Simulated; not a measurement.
# Ni2O2Cl2, r2SCAN0: a self-consistent calculation at fixed positions

Program: an electronic-structure code (development build), plane waves with its own PAW datasets. The cell is a known structure type with other elements put in, at an estimated volume. It was generated, and needn't be a real material.

## Input

Lengths are in Å, energies in eV and positions fractional. Keys for the starting density, mixing and convergence are left out.

```yaml
crystal:
  lattice:
    - [3.556432, 0.0, 0.0]
    - [0.0, 3.546608, 0.0]
    - [0.0, 0.0, 7.535314]
  atoms:
    - { symbol: Ni, position: [0.0, 0.5, 0.07], spin: 2.0 }
    - { symbol: Ni, position: [0.5, 0.0, 0.93], spin: 2.0 }
    - { symbol: O, position: [0.0, 0.0, 0.94], spin: 0.0 }
    - { symbol: O, position: [0.5, 0.5, 0.06], spin: 0.0 }
    - { symbol: Cl, position: [0.0, 0.0, 0.3], spin: 0.0 }
    - { symbol: Cl, position: [0.5, 0.5, 0.7], spin: 0.0 }
kpoints:
  mp_grid: { grid: [5, 5, 3], shift: [0, 0, 0] }
magnetization:
  spin_polarized: true
scf:
  occupations: { method: fermi_dirac }
hamiltonian:
  pseudopotentials: { kind: paw }
  xc: r2scan0
basis:
  ecutwfc: 500
```

## Result

- Free energy: -14987.0450 eV per cell, -2497.8408 eV per atom (its zero depends on the PAW datasets)
- Energy extrapolated to zero smearing: -14987.0397 eV per cell
- Valence electrons: 62
- k-points at the start of the run: 18
- Spin: collinear
- Total spin moment of the cell: about 5.7 μB

Electrons near each atom are the smooth valence density's integral over a sphere (radii in Å: Ni 1.38, O 0.95, Cl 1.28). The spheres may overlap, only waves up to 11 Å⁻¹ are summed, and the values aren't ionic charges. The spin moments are the program's own, from other spheres that don't overlap.

| Atom | Electrons | Spin moment, μB |
|---|---|---|
| Ni 1 | 18.40 | 1.71 |
| Ni 2 | 18.41 | 1.82 |
| O 3 | 5.79 | 0.62 |
| O 4 | 5.78 | 0.61 |
| Cl 5 | 6.17 | 0.28 |
| Cl 6 | 6.17 | 0.34 |

Long-wave Fourier components of the smooth valence density, as its integral over the cell times exp(-iG·r), in electrons:

| h k l | d, Å | Re | Im |
|---|---|---|---|
| 0 0 1 | 7.535 | 37.3 | 0.00 |
| 0 0 2 | 3.768 | 18.5 | 0.01 |
| 0 1 0 | 3.547 | 0.02 | 0.00 |
| 1 0 1 | 3.216 | 0.00 | -15.6 |
| 1 0 -1 | 3.216 | 0.00 | 15.6 |
| 0 1 1 | 3.209 | 0.01 | 7.79 |
| 0 1 -1 | 3.209 | 0.01 | -7.79 |
| 1 0 2 | 2.586 | 0.00 | -10.7 |
| 1 0 -2 | 2.586 | 0.00 | 10.7 |
| 0 1 2 | 2.582 | 0.00 | 27.7 |
| 0 1 -2 | 2.582 | 0.00 | -27.7 |
| 0 0 3 | 2.512 | 13.6 | 0.01 |
| 1 1 0 | 2.511 | -11.7 | 0.00 |
| 1 -1 0 | 2.511 | -11.7 | 0.00 |

This state isn't known to be the ground state.
